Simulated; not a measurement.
# Li4Mn2Si2O8, PBE: a self-consistent calculation at fixed positions

Program: an electronic-structure code (development build), plane waves with its own PAW datasets. The cell is strained, with displaced atoms. It was generated, and needn't be a real material.

## Input

Lengths are in Å, energies in eV and positions fractional. Keys for the starting density, mixing and convergence are left out.

```yaml
crystal:
  lattice:
    - [6.245555, 0.061852, 0.127912]
    - [0.052588, 5.331157, -0.103106]
    - [0.100666, -0.095438, 4.926939]
  atoms:
    - { symbol: Li, position: [0.744194, 0.823747, 0.985904] }
    - { symbol: Li, position: [0.740117, 0.173206, 0.489081] }
    - { symbol: Li, position: [0.240644, 0.829597, 0.005623] }
    - { symbol: Li, position: [0.259566, 0.16026, 0.511054] }
    - { symbol: Mn, position: [0.501994, 0.343595, 0.998112], spin: 4.5 }
    - { symbol: Mn, position: [0.991518, 0.675872, 0.508076], spin: 4.5 }
    - { symbol: Si, position: [4.0e-05, 0.311581, 0.979873] }
    - { symbol: Si, position: [0.512299, 0.693848, 0.485147] }
    - { symbol: O, position: [0.497299, 0.689043, 0.168055] }
    - { symbol: O, position: [0.029296, 0.293018, 0.650907] }
    - { symbol: O, position: [0.486772, 0.382504, 0.584344] }
    - { symbol: O, position: [0.989665, 0.627501, 0.082749] }
    - { symbol: O, position: [0.791274, 0.165738, 0.106143] }
    - { symbol: O, position: [0.719136, 0.809823, 0.596773] }
    - { symbol: O, position: [0.227551, 0.193595, 0.063484] }
    - { symbol: O, position: [0.281426, 0.828212, 0.615741] }
kpoints:
  mp_grid: { grid: [3, 4, 4], shift: [0.5, 0.5, 0.5] }
magnetization:
  spin_polarized: true
scf:
  occupations: { method: fermi_dirac }
hamiltonian:
  pseudopotentials: { kind: paw }
  xc: pbe
basis:
  ecutwfc: 420
```

## Result

- Free energy: -14442.2987 eV per cell, -902.6437 eV per atom (its zero depends on the PAW datasets)
- Energy extrapolated to zero smearing: -14442.2987 eV per cell
- Valence electrons: 98
- k-points at the start of the run: 24
- Spin: collinear
- Total spin moment of the cell: about 0.0 μB

Electrons near each atom are the smooth valence density's integral over a sphere (radii in Å: Li 1.40, Mn 1.40, Si 1.40, O 0.95). The spheres may overlap, only waves up to 11 Å⁻¹ are summed, and the values aren't ionic charges. The spin moments are the program's own, from other spheres that don't overlap.

| Atom | Electrons | Spin moment, μB |
|---|---|---|
| Li 1 | 3.94 | 0.00 |
| Li 2 | 3.59 | 0.00 |
| Li 3 | 3.76 | 0.00 |
| Li 4 | 4.39 | 0.00 |
| Mn 5 | 14.54 | 3.76 |
| Mn 6 | 14.48 | -3.70 |
| Si 7 | 6.92 | 0.00 |
| Si 8 | 7.26 | 0.00 |
| O 9 | 5.92 | 0.05 |
| O 10 | 5.86 | -0.05 |
| O 11 | 5.78 | 0.06 |
| O 12 | 5.78 | -0.06 |
| O 13 | 5.84 | 0.03 |
| O 14 | 5.96 | -0.04 |
| O 15 | 5.89 | 0.06 |
| O 16 | 5.82 | -0.04 |

Long-wave Fourier components of the smooth valence density, as its integral over the cell times exp(-iG·r), in electrons:

| h k l | d, Å | Re | Im |
|---|---|---|---|
| 1 0 0 | 6.241 | -0.28 | -0.37 |
| 0 1 0 | 5.327 | -12.3 | 0.97 |
| 0 0 1 | 4.921 | 0.31 | 2.02 |
| 1 1 0 | 4.094 | -0.65 | 11.2 |
| 1 -1 0 | 4.011 | 4.65 | -11.3 |
| 1 0 1 | 3.945 | -10.4 | 1.38 |
| 1 0 -1 | 3.788 | -15.8 | -2.46 |
| 0 1 -1 | 3.688 | -2.27 | -19.4 |
| 0 1 1 | 3.546 | 0.17 | -17.9 |
| 1 -1 1 | 3.198 | 7.82 | 1.78 |
| 1 1 -1 | 3.152 | 7.32 | 2.19 |
| 1 1 1 | 3.143 | 8.12 | -2.00 |
| 2 0 0 | 3.120 | 16.4 | 1.23 |
| 1 -1 -1 | 3.027 | 4.95 | -0.78 |

This state isn't known to be the ground state.
